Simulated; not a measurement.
# CeFO3H6, a composed functional: a self-consistent calculation at fixed positions

Program: an electronic-structure code (development build), plane waves with its own PAW datasets. The system is an isolated atom, molecule or cluster in a periodic box.

## Input

Lengths are in Å, energies in eV and positions fractional. Keys for the starting density, mixing and convergence are left out.

```yaml
crystal:
  lattice:
    - [14.484196, 0.0, 0.0]
    - [0.0, 13.771351, 0.0]
    - [0.0, 0.0, 13.486634]
  atoms:
    - { symbol: Ce, position: [0.475198805, 0.529923343, 0.444979999] }
    - { symbol: F, position: [0.501065054, 0.665153358, 0.337228525] }
    - { symbol: O, position: [0.637625955, 0.465528669, 0.512917306] }
    - { symbol: H, position: [0.68599723, 0.497981998, 0.548463035] }
    - { symbol: H, position: [0.658590575, 0.392301817, 0.511072791] }
    - { symbol: O, position: [0.377976213, 0.394644421, 0.368124818] }
    - { symbol: H, position: [0.31400277, 0.395387871, 0.344603434] }
    - { symbol: H, position: [0.389638023, 0.330256467, 0.360868618] }
    - { symbol: O, position: [0.384005512, 0.606328501, 0.615944425] }
    - { symbol: H, position: [0.359393637, 0.669743533, 0.612230936] }
    - { symbol: H, position: [0.360742413, 0.572711356, 0.662771475] }
kpoints:
  mp_grid: { grid: [1, 1, 1], shift: [0.0, 0.0, 0.0] }
magnetization:
  spin_polarized: false
scf:
  occupations: { method: fermi_dirac }
  lower_state_search: standard
hamiltonian:
  pseudopotentials: { kind: paw }
  xc: { exchange: r2scan, correlation: pbesol }
basis:
  ecutwfc: 500
```

## Result

- Free energy: -9215.6028 eV per cell, -837.7821 eV per atom (its zero depends on the PAW datasets)
- Energy extrapolated to zero smearing: -9215.4486 eV per cell
- Valence electrons: 43
- k-points at the start of the run: 1
- Spin: not polarised

Electrons near each atom are the smooth valence density's integral over a sphere (radii in Å: Ce 1.40, F 0.96, O 0.95, H 0.66). The spheres may overlap, only waves up to 11 Å⁻¹ are summed, and the values aren't ionic charges.

| Atom | Electrons |
|---|---|
| Ce 1 | 9.21 |
| F 2 | 6.68 |
| O 3 | 5.95 |
| H 4 | 1.07 |
| H 5 | 0.84 |
| O 6 | 6.08 |
| H 7 | 1.02 |
| H 8 | 1.22 |
| O 9 | 6.15 |
| H 10 | 1.10 |
| H 11 | 1.40 |

Long-wave Fourier components of the smooth valence density, as its integral over the cell times exp(-iG·r), in electrons:

| h k l | d, Å | Re | Im |
|---|---|---|---|
| 1 0 0 | 14.484 | -34.2 | -6.42 |
| 0 1 0 | 13.771 | -33.9 | 6.17 |
| 0 0 1 | 13.487 | -32.7 | -9.69 |
| 1 1 0 | 9.980 | 28.1 | -2.89 |
| 1 -1 0 | 9.980 | 25.0 | 10.9 |
| 1 0 1 | 9.870 | 24.1 | 12.3 |
| 1 0 -1 | 9.870 | 27.3 | -6.40 |
| 0 1 1 | 9.636 | 26.1 | 2.79 |
| 0 1 -1 | 9.636 | 27.6 | -9.45 |
| 1 1 1 | 8.023 | -22.5 | 1.30 |
| 1 1 -1 | 8.023 | -23.0 | 3.77 |
| 1 -1 1 | 8.023 | -16.6 | -16.0 |
| 1 -1 -1 | 8.023 | -21.8 | 5.34 |
| 2 0 0 | 7.242 | 14.8 | 10.2 |

This state isn't known to be the ground state.
